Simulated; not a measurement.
# Cr2GaCuS4, r2SCAN +U with spin-orbit coupling: a self-consistent calculation at fixed positions

Program: an electronic-structure code (development build), plane waves with its own PAW datasets. The cell is a known structure type with other elements put in, at an estimated volume. It was generated, and needn't be a real material.

## Input

Lengths are in Å, energies in eV and positions fractional. Keys for the starting density, mixing and convergence are left out.

```yaml
crystal:
  lattice:
    - [0.0, 5.348553, 0.0]
    - [5.348553, 0.0, 0.0]
    - [2.674276, 2.674276, -5.279783]
  atoms:
    - { symbol: Cr, position: [0.75, 0.25, 0.5], spin: 3, spin_axis: [-0.20216, -0.62669, 0.75259] }
    - { symbol: Cr, position: [0.25, 0.75, 0.5], spin: 3, spin_axis: [-0.20216, -0.62669, 0.75259] }
    - { symbol: Ga, position: [0.0, 0.0, 0.0] }
    - { symbol: Cu, position: [0.5, 0.5, 0.0], spin: 1, spin_axis: [-0.20216, -0.62669, 0.75259] }
    - { symbol: S, position: [0.62745, 0.62745, 0.25288] }
    - { symbol: S, position: [0.37255, 0.88033, 0.74712] }
    - { symbol: S, position: [0.11967, 0.11967, 0.25288] }
    - { symbol: S, position: [0.88033, 0.37255, 0.74712] }
kpoints:
  mp_grid: { grid: [4, 4, 4], shift: [0.0, 0.0, 0.5] }
magnetization:
  noncollinear: true
  spin_orbit: true
scf:
  occupations: { method: fermi_dirac }
hamiltonian:
  pseudopotentials: { kind: paw_fr }
  xc: r2scan
  hubbard:
    projectors: all-electron-ortho-atomic
    sites: [{ species: Cr, l: d, u_eff: 2.32 }]
basis:
  ecutwfc: 500
```

## Result

- Free energy: -20805.9104 eV per cell, -2600.7388 eV per atom (its zero depends on the PAW datasets)
- Energy extrapolated to zero smearing: -20805.8706 eV per cell
- Valence electrons: 84
- k-points at the start of the run: 64
- Spin: spinor wavefunctions
- Total spin moment of the cell: about (-1.6, -5.0, 6.0) μB

Electrons near each atom are the smooth valence density's integral over a sphere (radii in Å: Cr 1.40, Ga 1.40, Cu 1.40, S 1.32). The spheres may overlap, only waves up to 11 Å⁻¹ are summed, and the values aren't ionic charges. The spin moments are the program's own, under a smooth weight round each atom that overlaps its neighbours', so an atom can show some of a neighbour's spin and they needn't add up to the total.

| Atom | Electrons | Spin moment (x, y, z), μB |
|---|---|---|
| Cr 1 | 13.51 | -0.69, -2.13, 2.55 |
| Cr 2 | 13.51 | -0.69, -2.13, 2.55 |
| Ga 3 | 12.33 | -0.01, -0.04, 0.05 |
| Cu 4 | 18.66 | 0.01, 0.03, -0.04 |
| S 5 | 5.57 | -0.01, -0.02, 0.03 |
| S 6 | 5.57 | -0.01, -0.02, 0.03 |
| S 7 | 5.57 | -0.01, -0.02, 0.03 |
| S 8 | 5.57 | -0.01, -0.02, 0.03 |

Eigenvalues of the Hubbard occupation matrices (spin and orbital together):

- Cr 1 3d: 0.04 0.04 0.10 0.10 0.11 0.79 0.80 0.89 0.97 0.97
- Cr 2 3d: 0.04 0.04 0.10 0.10 0.11 0.79 0.80 0.89 0.97 0.97

Long-wave Fourier components of the smooth valence density, as its integral over the cell times exp(-iG·r), in electrons:

| h k l | d, Å | Re | Im |
|---|---|---|---|
| 0 0 1 | 5.280 | 4.09 | 0.00 |
| 0 1 0 | 4.771 | -5.72 | 0.00 |
| 1 0 0 | 4.771 | -5.72 | 0.00 |
| 0 1 1 | 4.771 | -5.72 | 0.00 |
| 1 0 1 | 4.771 | -5.72 | 0.00 |
| 1 -1 0 | 3.782 | 4.61 | 0.00 |
| 1 1 1 | 3.782 | 4.61 | 0.00 |
| 1 1 0 | 3.075 | 43.0 | -11.1 |
| 1 -1 1 | 3.075 | 43.0 | -11.1 |
| 1 -1 -1 | 3.075 | 43.0 | 11.1 |
| 1 1 2 | 3.075 | 43.0 | 11.1 |
| 0 1 -1 | 2.940 | -5.76 | 0.00 |
| 1 0 -1 | 2.940 | -5.76 | 0.00 |
| 0 1 2 | 2.940 | -5.76 | 0.00 |

This state isn't known to be the ground state.
